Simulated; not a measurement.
# AuZn, r2SCAN: a self-consistent calculation at fixed positions

Program: an electronic-structure code (development build), plane waves with its own PAW datasets. The cell is a known structure type with other elements put in, at an estimated volume. It was generated, and needn't be a real material.

## Input

Lengths are in Å, energies in eV and positions fractional. Keys for the starting density, mixing and convergence are left out.

```yaml
crystal:
  lattice:
    - [3.256151, 0.0, 0.0]
    - [0.0, 3.256151, 0.0]
    - [0.0, 0.0, 3.256151]
  atoms:
    - { symbol: Au, position: [0.5, 0.5, 0.5] }
    - { symbol: Zn, position: [0.0, 0.0, 0.0] }
kpoints:
  mp_grid: { grid: [6, 6, 6], shift: [0.5, 0.5, 0.5] }
magnetization:
  spin_polarized: false
scf:
  occupations: { method: gaussian, width: 0.0316 }
  lower_state_search: "off"
hamiltonian:
  pseudopotentials: { kind: paw }
  xc: r2scan
basis:
  ecutwfc: 500
```

## Result

- Free energy: -16489.5414 eV per cell, -8244.7707 eV per atom (its zero depends on the PAW datasets)
- Energy extrapolated to zero smearing: -16489.5407 eV per cell
- Valence electrons: 31
- k-points at the start of the run: 10
- Spin: not polarised

Electrons near each atom are the smooth valence density's integral over a sphere (radii in Å: Au 1.40, Zn 1.40). The spheres may overlap, only waves up to 11 Å⁻¹ are summed, and the values aren't ionic charges.

| Atom | Electrons |
|---|---|
| Au 1 | 17.84 |
| Zn 2 | 11.07 |

Long-wave Fourier components of the smooth valence density, as its integral over the cell times exp(-iG·r), in electrons:

| h k l | d, Å | Re | Im |
|---|---|---|---|
| 0 0 1 | 3.256 | -3.77 | 0.00 |
| 0 1 0 | 3.256 | -3.77 | 0.00 |
| 1 0 0 | 3.256 | -3.77 | 0.00 |
| 0 1 1 | 2.302 | 15.8 | 0.00 |
| 0 1 -1 | 2.302 | 15.8 | 0.00 |
| 1 0 1 | 2.302 | 15.8 | 0.00 |
| 1 0 -1 | 2.302 | 15.8 | 0.00 |
| 1 1 0 | 2.302 | 15.8 | 0.00 |
| 1 -1 0 | 2.302 | 15.8 | 0.00 |
| 1 1 1 | 1.880 | -0.23 | 0.00 |
| 1 1 -1 | 1.880 | -0.23 | 0.00 |
| 1 -1 1 | 1.880 | -0.23 | 0.00 |
| 1 -1 -1 | 1.880 | -0.23 | 0.00 |
| 0 0 2 | 1.628 | 10.0 | 0.00 |

This state isn't known to be the ground state.
